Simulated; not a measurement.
# V2Mn4, PBEsol: a self-consistent calculation at fixed positions

Program: an electronic-structure code (development build), plane waves with its own PAW datasets. The cell is a known structure type with other elements put in, then strained and with its atoms displaced. It was generated, and needn't be a real material.

## Input

Lengths are in Å, energies in eV and positions fractional. Keys for the starting density, mixing and convergence are left out.

```yaml
crystal:
  lattice:
    - [-0.001325, 3.301093, 3.300273]
    - [3.302694, -0.000548, 3.299496]
    - [3.301961, 3.299582, 0.000186]
  atoms:
    - { symbol: V, position: [0.977968, 0.034855, 0.994187] }
    - { symbol: V, position: [0.232105, 0.265148, 0.277603] }
    - { symbol: Mn, position: [0.636161, 0.631058, 0.61683] }
    - { symbol: Mn, position: [0.119265, 0.616532, 0.648773] }
    - { symbol: Mn, position: [0.605969, 0.633605, 0.127752] }
    - { symbol: Mn, position: [0.670491, 0.116395, 0.608654] }
kpoints:
  mp_grid: { grid: [5, 5, 5], shift: [0.0, 0.0, 0.0] }
magnetization:
  spin_polarized: false
scf:
  occupations: { method: fermi_dirac }
  lower_state_search: "off"
hamiltonian:
  pseudopotentials: { kind: paw }
  xc: pbesol
basis:
  ecutwfc: 420
```

## Result

- Free energy: -21246.1032 eV per cell, -3541.0172 eV per atom (its zero depends on the PAW datasets)
- Energy extrapolated to zero smearing: -21245.9423 eV per cell
- Valence electrons: 86
- k-points at the start of the run: 63
- Spin: not polarised

Electrons near each atom are the smooth valence density's integral over a sphere (radii in Å: V 1.40, Mn 1.40). The spheres may overlap, only waves up to 11 Å⁻¹ are summed, and the values aren't ionic charges.

| Atom | Electrons |
|---|---|
| V 1 | 12.32 |
| V 2 | 12.31 |
| Mn 3 | 15.36 |
| Mn 4 | 15.37 |
| Mn 5 | 15.31 |
| Mn 6 | 15.39 |

Long-wave Fourier components of the smooth valence density, as its integral over the cell times exp(-iG·r), in electrons:

| h k l | d, Å | Re | Im |
|---|---|---|---|
| 1 0 0 | 3.813 | -3.35 | 10.3 |
| 0 1 0 | 3.812 | -7.40 | 5.72 |
| 1 1 1 | 3.811 | -6.15 | -6.80 |
| 0 0 1 | 3.811 | -8.77 | 7.21 |
| 0 1 1 | 3.303 | -1.69 | 0.65 |
| 1 0 1 | 3.301 | -2.24 | 2.17 |
| 1 1 0 | 3.300 | 1.05 | -1.14 |
| 1 -1 0 | 2.336 | 13.2 | 7.98 |
| 1 0 -1 | 2.335 | 12.6 | -4.53 |
| 1 2 1 | 2.334 | 13.0 | -2.05 |
| 1 1 2 | 2.334 | 12.8 | -4.46 |
| 2 1 1 | 2.334 | 12.5 | -0.41 |
| 0 1 -1 | 2.333 | 12.9 | 0.52 |
| 1 -1 -1 | 1.992 | 13.2 | 16.6 |

This state isn't known to be the ground state.
